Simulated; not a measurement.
# Tl3AsSe3, r2SCAN0: a self-consistent calculation at fixed positions

Program: an electronic-structure code (development build), plane waves with its own PAW datasets. The cell is a known structure type with other elements put in, then strained and with its atoms displaced. It was generated, and needn't be a real material.

## Input

Lengths are in Å, energies in eV and positions fractional. Keys for the starting density, mixing and convergence are left out.

```yaml
crystal:
  lattice:
    - [6.114322, 0.006832, 0.004307]
    - [-1.665423, 5.903902, 0.041588]
    - [-1.67063, -2.185052, 5.45259]
  atoms:
    - { symbol: Tl, position: [0.993929, 0.001683, 0.611416] }
    - { symbol: Tl, position: [0.602882, 0.010447, 0.992091] }
    - { symbol: Tl, position: [0.995411, 0.600975, 0.994553] }
    - { symbol: As, position: [0.451687, 0.444596, 0.452577] }
    - { symbol: Se, position: [0.430308, 0.432137, 0.060876] }
    - { symbol: Se, position: [0.07008, 0.433993, 0.431744] }
    - { symbol: Se, position: [0.423207, 0.068085, 0.425476] }
kpoints:
  mp_grid: { grid: [2, 2, 2], shift: [0, 0, 0] }
magnetization:
  spin_polarized: false
scf:
  occupations: { method: fermi_dirac, width: 0.0384 }
hamiltonian:
  pseudopotentials: { kind: paw }
  xc: r2scan0
basis:
  ecutwfc: 500
```

## Result

The hybrid ran on the mesh above. Its free energy and density were then corrected to a 4×4×4 mesh, by adding the change that an r2SCAN run showed between the two meshes.

- Free energy: -55666.1533 eV per cell, -7952.3076 eV per atom (its zero depends on the PAW datasets)
- Valence electrons: 102
- k-points at the start of the run: 8
- Spin: not polarised

Electrons near each atom are the smooth valence density's integral over a sphere (radii in Å: Tl 1.40, As 1.40, Se 1.40). The spheres may overlap, only waves up to 11 Å⁻¹ are summed, and the values aren't ionic charges.

| Atom | Electrons |
|---|---|
| Tl 1 | 11.18 |
| Tl 2 | 11.18 |
| Tl 3 | 11.18 |
| As 4 | 14.32 |
| Se 5 | 15.09 |
| Se 6 | 15.12 |
| Se 7 | 15.16 |

Long-wave Fourier components of the smooth valence density, as the integral over the cell of the density times exp(-iG·r), in electrons:

| h k l | d, Å | Re | Im |
|---|---|---|---|
| 0 1 0 | 5.499 | -12.7 | -16.4 |
| 0 0 1 | 5.469 | -11.9 | -13.6 |
| 1 0 0 | 5.466 | -12.4 | -15.3 |
| 1 -1 0 | 4.881 | 2.67 | -1.05 |
| 1 0 -1 | 4.876 | 3.04 | 0.34 |
| 0 1 -1 | 4.866 | 2.66 | -0.08 |
| 1 -1 -1 | 3.655 | -4.15 | -3.70 |
| 1 1 -1 | 3.641 | -3.17 | 2.62 |
| 1 -1 1 | 3.628 | -5.92 | 3.62 |
| 0 1 1 | 3.319 | -11.6 | 23.1 |
| 1 1 0 | 3.313 | -11.8 | 24.3 |
| 1 0 1 | 3.302 | -12.5 | 24.2 |
| 1 -2 0 | 2.928 | -15.5 | -2.46 |
| 0 2 -1 | 2.921 | -14.9 | 0.69 |

This state isn't known to be the ground state.
